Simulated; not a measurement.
# Pt4Sr2Cd8, r2SCAN: a self-consistent calculation at fixed positions

Program: an electronic-structure code (development build), plane waves with its own PAW datasets. The cell is strained, with displaced atoms. It was generated, and needn't be a real material.

## Input

Lengths are in Å, energies in eV and positions fractional. Keys for the starting density, mixing and convergence are left out.

```yaml
crystal:
  lattice:
    - [8.215532, -0.077063, 0.006902]
    - [-0.077063, 8.258754, -0.036305]
    - [0.003756, -0.019758, 4.414776]
  atoms:
    - { symbol: Pt, position: [0.271347, 0.289674, 0.941721] }
    - { symbol: Pt, position: [0.239985, 0.773581, 0.476621] }
    - { symbol: Pt, position: [0.711615, 0.754779, 0.027171] }
    - { symbol: Pt, position: [0.783, 0.21441, 0.504911] }
    - { symbol: Sr, position: [0.01424, 0.996128, 0.046631] }
    - { symbol: Sr, position: [0.509371, 0.482772, 0.486468] }
    - { symbol: Cd, position: [0.848859, 0.374691, 0.014261] }
    - { symbol: Cd, position: [0.090301, 0.36074, 0.529635] }
    - { symbol: Cd, position: [0.144059, 0.583473, 0.97578] }
    - { symbol: Cd, position: [0.904873, 0.639735, 0.533446] }
    - { symbol: Cd, position: [0.350197, 0.110015, 0.518817] }
    - { symbol: Cd, position: [0.601251, 0.149376, 0.003023] }
    - { symbol: Cd, position: [0.666966, 0.931068, 0.570023] }
    - { symbol: Cd, position: [0.397261, 0.847994, 0.995982] }
kpoints:
  mp_grid: { grid: [3, 2, 4], shift: [0.0, 0.5, 0.5] }
magnetization:
  spin_polarized: false
scf:
  occupations: { method: fermi_dirac }
  lower_state_search: "off"
hamiltonian:
  pseudopotentials: { kind: paw }
  xc: r2scan
basis:
  ecutwfc: 500
```

## Result

- Free energy: -123408.1531 eV per cell, -8814.8681 eV per atom (its zero depends on the PAW datasets)
- Energy extrapolated to zero smearing: -123408.0724 eV per cell
- Valence electrons: 252
- k-points at the start of the run: 12
- Spin: not polarised

Electrons near each atom are the smooth valence density's integral over a sphere (radii in Å: Pt 1.40, Sr 1.40, Cd 1.40). The spheres may overlap, only waves up to 11 Å⁻¹ are summed, and the values aren't ionic charges.

| Atom | Electrons |
|---|---|
| Pt 1 | 17.19 |
| Pt 2 | 17.04 |
| Pt 3 | 17.02 |
| Pt 4 | 17.20 |
| Sr 5 | 8.01 |
| Sr 6 | 8.00 |
| Cd 7 | 18.94 |
| Cd 8 | 19.03 |
| Cd 9 | 18.91 |
| Cd 10 | 18.79 |
| Cd 11 | 18.92 |
| Cd 12 | 18.93 |
| Cd 13 | 19.03 |
| Cd 14 | 18.95 |

Long-wave Fourier components of the smooth valence density, as its integral over the cell times exp(-iG·r), in electrons:

| h k l | d, Å | Re | Im |
|---|---|---|---|
| 0 1 0 | 8.257 | 2.54 | -7.75 |
| 1 0 0 | 8.214 | 1.60 | 1.01 |
| 1 -1 0 | 5.879 | -55.9 | 10.9 |
| 1 1 0 | 5.770 | -47.7 | 6.85 |
| 0 0 1 | 4.415 | 0.81 | 15.0 |
| 0 2 0 | 4.129 | -33.9 | 5.62 |
| 2 0 0 | 4.107 | -39.5 | 0.72 |
| 0 1 -1 | 3.908 | -11.7 | 2.84 |
| 1 0 1 | 3.891 | -9.15 | -0.03 |
| 1 0 -1 | 3.886 | -15.8 | 0.08 |
| 0 1 1 | 3.879 | -2.54 | 2.48 |
| 1 -2 0 | 3.717 | -0.67 | -1.41 |
| 2 -1 0 | 3.705 | -11.6 | 1.43 |
| 1 2 0 | 3.662 | 6.14 | 1.20 |

This state isn't known to be the ground state.
